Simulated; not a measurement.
# RuMn, PBE: a self-consistent calculation at fixed positions

Program: an electronic-structure code (development build), plane waves with its own PAW datasets. The cell is a known structure type with other elements put in, then strained and with its atoms displaced. It was generated, and needn't be a real material.

## Input

Lengths are in Å, energies in eV and positions fractional. Keys for the starting density, mixing and convergence are left out.

```yaml
crystal:
  lattice:
    - [-2.501653, 2.685918, 0.024215]
    - [2.341976, -0.124281, 2.579434]
    - [2.339855, 2.533797, -0.114577]
  atoms:
    - { symbol: Ru, position: [0.045393, 0.065016, 0.946883] }
    - { symbol: Mn, position: [0.534069, 0.004168, 0.479303] }
kpoints:
  mp_grid: { grid: [6, 7, 6], shift: [0.0, 0.5, 0.0] }
magnetization:
  spin_polarized: false
scf:
  occupations: { method: fermi_dirac }
  lower_state_search: "off"
hamiltonian:
  pseudopotentials: { kind: paw }
  xc: pbe
basis:
  ecutwfc: 420
```

## Result

- Free energy: -9775.0982 eV per cell, -4887.5491 eV per atom (its zero depends on the PAW datasets)
- Energy extrapolated to zero smearing: -9775.0256 eV per cell
- Valence electrons: 31
- k-points at the start of the run: 128
- Spin: not polarised

Electrons near each atom are the smooth valence density's integral over a sphere (radii in Å: Ru 1.40, Mn 1.40). The spheres may overlap, only waves up to 11 Å⁻¹ are summed, and the values aren't ionic charges.

| Atom | Electrons |
|---|---|
| Ru 1 | 15.03 |
| Mn 2 | 14.58 |

Long-wave Fourier components of the smooth valence density, as its integral over the cell times exp(-iG·r), in electrons:

| h k l | d, Å | Re | Im |
|---|---|---|---|
| 1 0 0 | 3.036 | -0.88 | -0.53 |
| 1 -1 0 | 2.983 | -0.65 | 3.16 |
| 0 0 1 | 2.973 | -1.22 | 1.82 |
| 0 1 1 | 2.794 | -0.89 | -1.73 |
| 0 1 0 | 2.644 | 17.2 | -3.59 |
| 1 0 1 | 2.605 | 17.6 | -0.39 |
| 1 -1 -1 | 2.414 | 15.8 | -4.34 |
| 1 -1 1 | 1.892 | 11.8 | 1.91 |
| 1 0 -1 | 1.839 | 10.5 | -5.18 |
| 2 -1 0 | 1.830 | 11.1 | -3.44 |
| 1 1 1 | 1.821 | 11.3 | -2.47 |
| 1 -2 -1 | 1.732 | 10.4 | -0.96 |
| 0 1 2 | 1.717 | 10.3 | 2.57 |
| 0 1 -1 | 1.613 | -2.94 | -1.61 |

This state isn't known to be the ground state.
